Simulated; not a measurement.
# YSn2Al2, PBE: a self-consistent calculation at fixed positions

Program: an electronic-structure code (development build), plane waves with its own PAW datasets. The cell is a known structure type with other elements put in, then strained and with its atoms displaced. It was generated, and needn't be a real material.

## Input

Lengths are in Å, energies in eV and positions fractional. Keys for the starting density, mixing and convergence are left out.

```yaml
crystal:
  lattice:
    - [4.485539, -0.067481, 0.028143]
    - [-2.30121, 3.799286, -0.065597]
    - [0.044835, -0.094784, 6.970738]
  atoms:
    - { symbol: "Y", position: [0.98519, 0.996264, 0.012285] }
    - { symbol: Sn, position: [0.356212, 0.657601, 0.265391] }
    - { symbol: Sn, position: [0.688285, 0.315501, 0.74414] }
    - { symbol: Al, position: [0.361801, 0.693502, 0.671929] }
    - { symbol: Al, position: [0.687933, 0.346468, 0.353461] }
kpoints:
  mp_grid: { grid: [5, 5, 3], shift: [0.5, 0.5, 0.5] }
magnetization:
  spin_polarized: false
scf:
  occupations: { method: fermi_dirac }
  lower_state_search: "off"
hamiltonian:
  pseudopotentials: { kind: paw }
  xc: pbe
basis:
  ecutwfc: 420
```

## Result

- Free energy: -16972.4066 eV per cell, -3394.4813 eV per atom (its zero depends on the PAW datasets)
- Energy extrapolated to zero smearing: -16972.3735 eV per cell
- Valence electrons: 45
- k-points at the start of the run: 38
- Spin: not polarised

Electrons near each atom are the smooth valence density's integral over a sphere (radii in Å: Y 1.40, Sn 1.40, Al 1.40). The spheres may overlap, only waves up to 11 Å⁻¹ are summed, and the values aren't ionic charges.

| Atom | Electrons |
|---|---|
| Y 1 | 8.89 |
| Sn 2 | 12.58 |
| Sn 3 | 12.62 |
| Al 4 | 2.19 |
| Al 5 | 2.12 |

Long-wave Fourier components of the smooth valence density, as its integral over the cell times exp(-iG·r), in electrons:

| h k l | d, Å | Re | Im |
|---|---|---|---|
| 0 0 1 | 6.968 | 5.19 | -0.47 |
| 1 -1 0 | 3.904 | -4.49 | 2.84 |
| 1 0 0 | 3.802 | -4.24 | 2.18 |
| 0 1 0 | 3.763 | -3.59 | -0.52 |
| 0 0 2 | 3.484 | -12.9 | 0.26 |
| 1 -1 1 | 3.442 | 21.0 | -4.04 |
| 1 -1 -1 | 3.371 | -7.13 | 3.82 |
| 0 1 -1 | 3.349 | -7.78 | -1.22 |
| 1 0 -1 | 3.342 | 21.0 | -0.69 |
| 1 0 1 | 3.333 | -7.36 | 2.27 |
| 0 1 1 | 3.275 | 21.0 | 0.73 |
| 1 -1 2 | 2.632 | 10.4 | -2.09 |
| 0 1 -2 | 2.592 | 12.3 | 1.97 |
| 1 0 -2 | 2.573 | 9.86 | 0.58 |

This state isn't known to be the ground state.
